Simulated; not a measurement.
# O2GaLi, a composed functional: a self-consistent calculation at fixed positions

Program: an electronic-structure code (development build), plane waves with its own PAW datasets. The cell matches entry 1541860 of the Crystallography Open Database, at 0.973 times its volume per atom.

## Input

Lengths are in Å, energies in eV and positions fractional. Keys for the starting density, mixing and convergence are left out.

```yaml
crystal:
  lattice:
    - [2.885226, 0.0, 0.0]
    - [-1.442613, 2.49868, 0.0]
    - [-1.442613, 0.832893, 4.778814]
  atoms:
    - { symbol: O, position: [0.2417, 0.7583, 0.7251] }
    - { symbol: O, position: [0.7583, 0.2417, 0.2749] }
    - { symbol: Ga, position: [0.5, 0.5, 0.5] }
    - { symbol: Li, position: [0.0, 0.0, 0.0] }
kpoints:
  mp_grid: { grid: [7, 7, 4], shift: [0.0, 0.0, 0.0] }
magnetization:
  spin_polarized: false
scf:
  occupations: { method: fermi_dirac }
  lower_state_search: "off"
hamiltonian:
  pseudopotentials: { kind: paw }
  xc: { exchange: r2scan, correlation: pbe }
basis:
  ecutwfc: 500
```

## Result

- Free energy: -5135.8573 eV per cell, -1283.9643 eV per atom (its zero depends on the PAW datasets)
- Energy extrapolated to zero smearing: -5135.8573 eV per cell
- Valence electrons: 28
- k-points at the start of the run: 60
- Spin: not polarised

Electrons near each atom are the smooth valence density's integral over a sphere (radii in Å: O 0.95, Ga 1.40, Li 1.40). The spheres may overlap, only waves up to 11 Å⁻¹ are summed, and the values aren't ionic charges.

| Atom | Electrons |
|---|---|
| O 1 | 5.82 |
| O 2 | 5.82 |
| Ga 3 | 13.07 |
| Li 4 | 3.32 |

Long-wave Fourier components of the smooth valence density, as its integral over the cell times exp(-iG·r), in electrons:

| h k l | d, Å | Re | Im |
|---|---|---|---|
| 0 0 1 | 4.779 | -10.2 | 0.00 |
| 1 0 0 | 2.462 | -5.98 | 0.00 |
| 0 1 0 | 2.462 | -5.98 | 0.00 |
| 1 -1 -1 | 2.462 | -5.98 | 0.00 |
| 0 0 2 | 2.389 | 2.39 | 0.00 |
| 1 0 -1 | 2.359 | 2.03 | 0.00 |
| 1 -1 0 | 2.359 | 2.03 | 0.00 |
| 0 1 1 | 2.359 | 2.03 | 0.00 |
| 0 1 -1 | 2.050 | 14.9 | 0.00 |
| 1 0 1 | 2.050 | 14.9 | 0.00 |
| 1 -1 -2 | 2.050 | 14.9 | 0.00 |
| 1 0 -2 | 1.884 | -3.81 | 0.00 |
| 1 -1 1 | 1.884 | -3.81 | 0.00 |
| 0 1 2 | 1.884 | -3.81 | 0.00 |

This state isn't known to be the ground state.
